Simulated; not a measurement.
# Cu4Si4Gd2, r2SCAN: a self-consistent calculation at fixed positions

Program: an electronic-structure code (development build), plane waves with its own PAW datasets. The cell matches entry 1537732 of the Crystallography Open Database, at 1.045 times its volume per atom.

## Input

Lengths are in Å, energies in eV and positions fractional. Keys for the starting density, mixing and convergence are left out.

```yaml
crystal:
  lattice:
    - [-3.97995235, 3.97995235, 10.14065882]
    - [1.98997618, -1.98997618, 5.07032941]
    - [1.98997618, 1.98997618, -5.07032941]
  atoms:
    - { symbol: Cu, position: [0.375, 0.25, 0.5], spin: 1.0 }
    - { symbol: Cu, position: [0.875, 0.25, 0.5], spin: -1.0 }
    - { symbol: Cu, position: [0.125, 0.75, 0.5], spin: 1.0 }
    - { symbol: Cu, position: [0.625, 0.75, 0.5], spin: -1.0 }
    - { symbol: Si, position: [0.184, 0.368, 0.0] }
    - { symbol: Si, position: [0.684, 0.368, 0.0] }
    - { symbol: Si, position: [0.316, 0.632, 0.0] }
    - { symbol: Si, position: [0.816, 0.632, 0.0] }
    - { symbol: Gd, position: [0.0, 0.0, 0.0], spin: 7.0 }
    - { symbol: Gd, position: [0.5, 0.0, 0.0], spin: -7.0 }
kpoints:
  mp_grid: { grid: [3, 5, 6], shift: [0.5, 0.5, 0.0] }
magnetization:
  spin_polarized: true
scf:
  occupations: { method: fermi_dirac }
hamiltonian:
  pseudopotentials: { kind: paw }
  xc: r2scan
basis:
  ecutwfc: 500
```

## Result

- Free energy: -47779.2665 eV per cell, -4777.9267 eV per atom (its zero depends on the PAW datasets)
- Energy extrapolated to zero smearing: -47779.2247 eV per cell
- Valence electrons: 128
- k-points at the start of the run: 46
- Spin: collinear
- Total spin moment of the cell: about 0.0 μB

Electrons near each atom are the smooth valence density's integral over a sphere (radii in Å: Cu 1.40, Si 1.40, Gd 1.40). The spheres may overlap, only waves up to 11 Å⁻¹ are summed, and the values aren't ionic charges. The spin moments are the program's own, from other spheres that don't overlap.

| Atom | Electrons | Spin moment, μB |
|---|---|---|
| Cu 1 | 18.98 | 0.00 |
| Cu 2 | 18.98 | 0.00 |
| Cu 3 | 18.98 | 0.00 |
| Cu 4 | 18.98 | 0.00 |
| Si 5 | 3.64 | 0.00 |
| Si 6 | 3.64 | 0.00 |
| Si 7 | 3.64 | 0.00 |
| Si 8 | 3.64 | 0.00 |
| Gd 9 | 15.69 | 7.09 |
| Gd 10 | 15.69 | -7.09 |

Long-wave Fourier components of the smooth valence density, as its integral over the cell times exp(-iG·r), in electrons:

| h k l | d, Å | Re | Im |
|---|---|---|---|
| 2 1 -1 | 5.070 | -40.8 | 0.00 |
| 2 0 -1 | 3.705 | 19.6 | 0.00 |
| 0 1 0 | 3.705 | 19.6 | 0.00 |
| 0 1 -1 | 3.705 | 19.6 | 0.00 |
| 2 0 0 | 3.705 | 19.6 | 0.00 |
| 2 -1 0 | 2.814 | -33.7 | 0.00 |
| 0 0 1 | 2.814 | -33.7 | 0.00 |
| 4 1 -2 | 2.576 | 19.9 | 0.00 |
| 2 2 -1 | 2.576 | 19.9 | 0.00 |
| 2 2 -2 | 2.576 | 19.9 | 0.00 |
| 4 1 -1 | 2.576 | 19.9 | 0.00 |
| 4 2 -2 | 2.535 | 68.6 | 0.00 |
| 0 2 -1 | 2.461 | 69.3 | 0.00 |
| 2 1 -2 | 2.461 | 69.3 | 0.00 |

This state isn't known to be the ground state.
